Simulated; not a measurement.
# Pd4Ba2Ir8, r2SCAN: a self-consistent calculation at fixed positions

Program: an electronic-structure code (development build), plane waves with its own PAW datasets. The cell is a known structure type with other elements put in, then strained and with its atoms displaced. It was generated, and needn't be a real material.

## Input

Lengths are in Å, energies in eV and positions fractional. Keys for the starting density, mixing and convergence are left out.

```yaml
crystal:
  lattice:
    - [7.723339, 0.019463, 0.001547]
    - [0.019463, 7.684935, 0.071747]
    - [0.000825, 0.038243, 4.091196]
  atoms:
    - { symbol: Pd, position: [0.263772, 0.251404, 0.012717] }
    - { symbol: Pd, position: [0.231602, 0.771243, 0.486839] }
    - { symbol: Pd, position: [0.717716, 0.712699, 0.03607] }
    - { symbol: Pd, position: [0.739642, 0.199973, 0.474246] }
    - { symbol: Ba, position: [0.994963, 0.001833, 0.008131] }
    - { symbol: Ba, position: [0.509905, 0.521263, 0.513267] }
    - { symbol: Ir, position: [0.809891, 0.380617, 0.00963] }
    - { symbol: Ir, position: [0.10443, 0.394216, 0.528197] }
    - { symbol: Ir, position: [0.16909, 0.60505, 0.91957] }
    - { symbol: Ir, position: [0.90863, 0.662302, 0.523531] }
    - { symbol: Ir, position: [0.352249, 0.084456, 0.55606] }
    - { symbol: Ir, position: [0.584228, 0.175593, 0.054671] }
    - { symbol: Ir, position: [0.681168, 0.91075, 0.456977] }
    - { symbol: Ir, position: [0.413003, 0.866815, 0.012311] }
kpoints:
  mp_grid: { grid: [3, 3, 5], shift: [0.5, 0.5, 0.5] }
magnetization:
  spin_polarized: false
scf:
  occupations: { method: cold, width: 0.0159 }
  lower_state_search: "off"
hamiltonian:
  pseudopotentials: { kind: paw }
  xc: r2scan
basis:
  ecutwfc: 500
```

## Result

- Free energy: -135452.3633 eV per cell, -9675.1688 eV per atom (its zero depends on the PAW datasets)
- Energy extrapolated to zero smearing: -135452.3631 eV per cell
- Valence electrons: 228
- k-points at the start of the run: 23
- Spin: not polarised

Electrons near each atom are the smooth valence density's integral over a sphere (radii in Å: Pd 1.40, Ba 1.40, Ir 1.40). The spheres may overlap, only waves up to 11 Å⁻¹ are summed, and the values aren't ionic charges.

| Atom | Electrons |
|---|---|
| Pd 1 | 17.73 |
| Pd 2 | 17.96 |
| Pd 3 | 17.83 |
| Pd 4 | 18.37 |
| Ba 5 | 7.53 |
| Ba 6 | 7.57 |
| Ir 7 | 16.15 |
| Ir 8 | 16.09 |
| Ir 9 | 16.36 |
| Ir 10 | 16.14 |
| Ir 11 | 16.15 |
| Ir 12 | 16.66 |
| Ir 13 | 16.34 |
| Ir 14 | 16.11 |

Long-wave Fourier components of the smooth valence density, as its integral over the cell times exp(-iG·r), in electrons:

| h k l | d, Å | Re | Im |
|---|---|---|---|
| 1 0 0 | 7.723 | -7.84 | 1.83 |
| 0 1 0 | 7.684 | 3.37 | 1.89 |
| 1 1 0 | 5.461 | -32.6 | 8.50 |
| 1 -1 0 | 5.434 | -39.8 | -5.61 |
| 0 0 1 | 4.091 | -0.96 | -2.33 |
| 2 0 0 | 3.862 | -50.0 | -8.30 |
| 0 2 0 | 3.842 | -36.2 | -7.72 |
| 0 1 1 | 3.639 | -9.76 | -16.8 |
| 1 0 1 | 3.615 | 3.59 | 8.86 |
| 1 0 -1 | 3.614 | -29.2 | -8.51 |
| 0 1 -1 | 3.583 | -4.93 | 0.71 |
| 2 1 0 | 3.457 | -1.64 | 12.8 |
| 1 2 0 | 3.447 | 6.00 | -2.92 |
| 2 -1 0 | 3.443 | 2.31 | 8.28 |

This state isn't known to be the ground state.
